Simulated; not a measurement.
# LiCl, LDA: a self-consistent calculation at fixed positions

Program: an electronic-structure code (development build), plane waves with its own PAW datasets. The cell is a known structure type with other elements put in, then strained and with its atoms displaced. It was generated, and needn't be a real material.

## Input

Lengths are in Å, energies in eV and positions fractional. Keys for the starting density, mixing and convergence are left out.

```yaml
crystal:
  lattice:
    - [-0.030059, 2.716801, 2.726711]
    - [2.652364, 0.044522, 2.65213]
    - [2.695141, 2.684997, 0.001745]
  atoms:
    - { symbol: Li, position: [0.961703, 0.014803, 0.992819] }
    - { symbol: Cl, position: [0.490275, 0.463425, 0.553585] }
kpoints:
  mp_grid: { grid: [6, 6, 6], shift: [0.5, 0.5, 0.0] }
magnetization:
  spin_polarized: true
scf:
  occupations: { method: fermi_dirac }
hamiltonian:
  pseudopotentials: { kind: paw }
  xc: lda
basis:
  ecutwfc: 420
```

## Result

- Free energy: -1249.2894 eV per cell, -624.6447 eV per atom (its zero depends on the PAW datasets)
- Energy extrapolated to zero smearing: -1249.2894 eV per cell
- Valence electrons: 10
- k-points at the start of the run: 108
- Spin: collinear, with every site's spin moment under 0.01 μB

Electrons near each atom are the smooth valence density's integral over a sphere (radii in Å: Li 1.40, Cl 1.28). The spheres may overlap, only waves up to 11 Å⁻¹ are summed, and the values aren't ionic charges.

| Atom | Electrons |
|---|---|
| Li 1 | 2.52 |
| Cl 2 | 6.19 |

Long-wave Fourier components of the smooth valence density, as its integral over the cell times exp(-iG·r), in electrons:

| h k l | d, Å | Re | Im |
|---|---|---|---|
| 1 0 0 | 3.153 | -1.98 | 0.22 |
| 1 1 1 | 3.107 | -1.90 | 0.54 |
| 0 0 1 | 3.103 | -1.65 | 1.33 |
| 0 1 0 | 3.038 | -1.68 | -1.01 |
| 0 1 1 | 2.688 | 4.63 | -0.39 |
| 1 1 0 | 2.687 | 4.51 | 1.09 |
| 1 0 1 | 2.678 | 4.43 | -0.30 |
| 1 0 -1 | 1.927 | 2.53 | 0.74 |
| 2 1 1 | 1.924 | 2.50 | 0.63 |
| 1 1 2 | 1.902 | 2.45 | -0.08 |
| 1 -1 0 | 1.892 | 2.45 | 0.29 |
| 1 2 1 | 1.875 | 2.48 | 0.34 |
| 0 1 -1 | 1.870 | 2.31 | 0.36 |
| 2 1 0 | 1.644 | 0.73 | 0.33 |

This state isn't known to be the ground state.
